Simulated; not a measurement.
# Al2Si2Na2, PBE: a self-consistent calculation at fixed positions

Program: an electronic-structure code (development build), plane waves with its own PAW datasets. The cell is strained, with displaced atoms. It was generated, and needn't be a real material.

## Input

Lengths are in Å, energies in eV and positions fractional. Keys for the starting density, mixing and convergence are left out.

```yaml
crystal:
  lattice:
    - [4.087676, 0.119108, -0.146113]
    - [0.119108, 3.936036, 0.007325]
    - [-0.260741, 0.013072, 7.517758]
  atoms:
    - { symbol: Al, position: [0.763438, 0.264137, 0.993191] }
    - { symbol: Al, position: [0.237235, 0.738472, 0.991847] }
    - { symbol: Si, position: [0.272039, 0.252238, 0.236272] }
    - { symbol: Si, position: [0.776941, 0.753236, 0.805448] }
    - { symbol: Na, position: [0.26614, 0.244999, 0.624996] }
    - { symbol: Na, position: [0.77967, 0.739768, 0.379641] }
kpoints:
  mp_grid: { grid: [5, 5, 3], shift: [0.0, 0.0, 0.0] }
magnetization:
  spin_polarized: false
scf:
  occupations: { method: fermi_dirac }
  lower_state_search: "off"
hamiltonian:
  pseudopotentials: { kind: paw }
  xc: pbe
basis:
  ecutwfc: 420
```

## Result

- Free energy: -5319.3068 eV per cell, -886.5511 eV per atom (its zero depends on the PAW datasets)
- Energy extrapolated to zero smearing: -5319.2833 eV per cell
- Valence electrons: 32
- k-points at the start of the run: 38
- Spin: not polarised

Electrons near each atom are the smooth valence density's integral over a sphere (radii in Å: Al 1.40, Si 1.40, Na 1.40). The spheres may overlap, only waves up to 11 Å⁻¹ are summed, and the values aren't ionic charges.

| Atom | Electrons |
|---|---|
| Al 1 | 2.25 |
| Al 2 | 2.27 |
| Si 3 | 3.19 |
| Si 4 | 3.54 |
| Na 5 | 8.31 |
| Na 6 | 8.31 |

Long-wave Fourier components of the smooth valence density, as the integral over the cell of the density times exp(-iG·r), in electrons:

| h k l | d, Å | Re | Im |
|---|---|---|---|
| 0 0 1 | 7.503 | -5.93 | 0.19 |
| 1 0 0 | 4.075 | 0.90 | -0.06 |
| 0 1 0 | 3.931 | -0.43 | 0.03 |
| 0 0 2 | 3.752 | -0.83 | 1.07 |
| 1 0 -1 | 3.692 | -6.58 | 1.26 |
| 0 1 1 | 3.492 | 6.66 | 0.82 |
| 1 0 1 | 3.479 | 6.45 | -0.57 |
| 0 1 -1 | 3.472 | -6.63 | -0.22 |
| 1 1 0 | 2.917 | -14.3 | 1.63 |
| 1 0 -2 | 2.862 | 13.8 | -1.47 |
| 1 1 -1 | 2.762 | 9.31 | -0.71 |
| 1 -1 0 | 2.748 | 13.6 | -2.69 |
| 0 1 2 | 2.723 | -13.5 | -0.09 |
| 0 1 -2 | 2.705 | 13.3 | 1.12 |

This state isn't known to be the ground state.
